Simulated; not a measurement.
# SnNi2Cu, PBEsol: a self-consistent calculation at fixed positions

Program: an electronic-structure code (development build), plane waves with its own PAW datasets. The cell matches entry 1525446 of the Crystallography Open Database, at 1.041 times its volume per atom.

## Input

Lengths are in Å, energies in eV and positions fractional. Keys for the starting density, mixing and convergence are left out.

```yaml
crystal:
  lattice:
    - [0.0, 3.00576325, 3.00576325]
    - [3.00576325, 0.0, 3.00576325]
    - [3.00576325, 3.00576325, 0.0]
  atoms:
    - { symbol: Sn, position: [0.5, 0.5, 0.5] }
    - { symbol: Ni, position: [0.25, 0.25, 0.25] }
    - { symbol: Ni, position: [0.75, 0.75, 0.75] }
    - { symbol: Cu, position: [0.0, 0.0, 0.0] }
kpoints:
  mp_grid: { grid: [5, 5, 5], shift: [0.0, 0.0, 0.0] }
magnetization:
  spin_polarized: false
scf:
  occupations: { method: fermi_dirac, width: 0.0122 }
  lower_state_search: "off"
hamiltonian:
  pseudopotentials: { kind: paw }
  xc: pbesol
basis:
  ecutwfc: 420
```

## Result

- Free energy: -24149.0997 eV per cell, -6037.2749 eV per atom (its zero depends on the PAW datasets)
- Energy extrapolated to zero smearing: -24149.0983 eV per cell
- Valence electrons: 69
- k-points at the start of the run: 10
- Spin: not polarised

Electrons near each atom are the smooth valence density's integral over a sphere (radii in Å: Sn 1.40, Ni 1.38, Cu 1.40). The spheres may overlap, only waves up to 11 Å⁻¹ are summed, and the values aren't ionic charges.

| Atom | Electrons |
|---|---|
| Sn 1 | 12.57 |
| Ni 2 | 17.79 |
| Ni 3 | 17.79 |
| Cu 4 | 18.74 |

Long-wave Fourier components of the smooth valence density, as its integral over the cell times exp(-iG·r), in electrons:

| h k l | d, Å | Re | Im |
|---|---|---|---|
| 0 0 1 | 3.471 | 6.33 | 0.00 |
| 0 1 0 | 3.471 | 6.33 | 0.00 |
| 1 0 0 | 3.471 | 6.33 | 0.00 |
| 1 1 1 | 3.471 | 6.33 | 0.00 |
| 0 1 1 | 3.006 | -4.57 | 0.00 |
| 1 0 1 | 3.006 | -4.57 | 0.00 |
| 1 1 0 | 3.006 | -4.57 | 0.00 |
| 0 1 -1 | 2.125 | 39.5 | 0.00 |
| 1 0 -1 | 2.125 | 39.5 | 0.00 |
| 1 1 2 | 2.125 | 39.5 | 0.00 |
| 1 2 1 | 2.125 | 39.5 | 0.00 |
| 1 -1 0 | 2.125 | 39.5 | 0.00 |
| 2 1 1 | 2.125 | 39.5 | 0.00 |
| 0 1 2 | 1.812 | 5.93 | 0.00 |

This state isn't known to be the ground state.
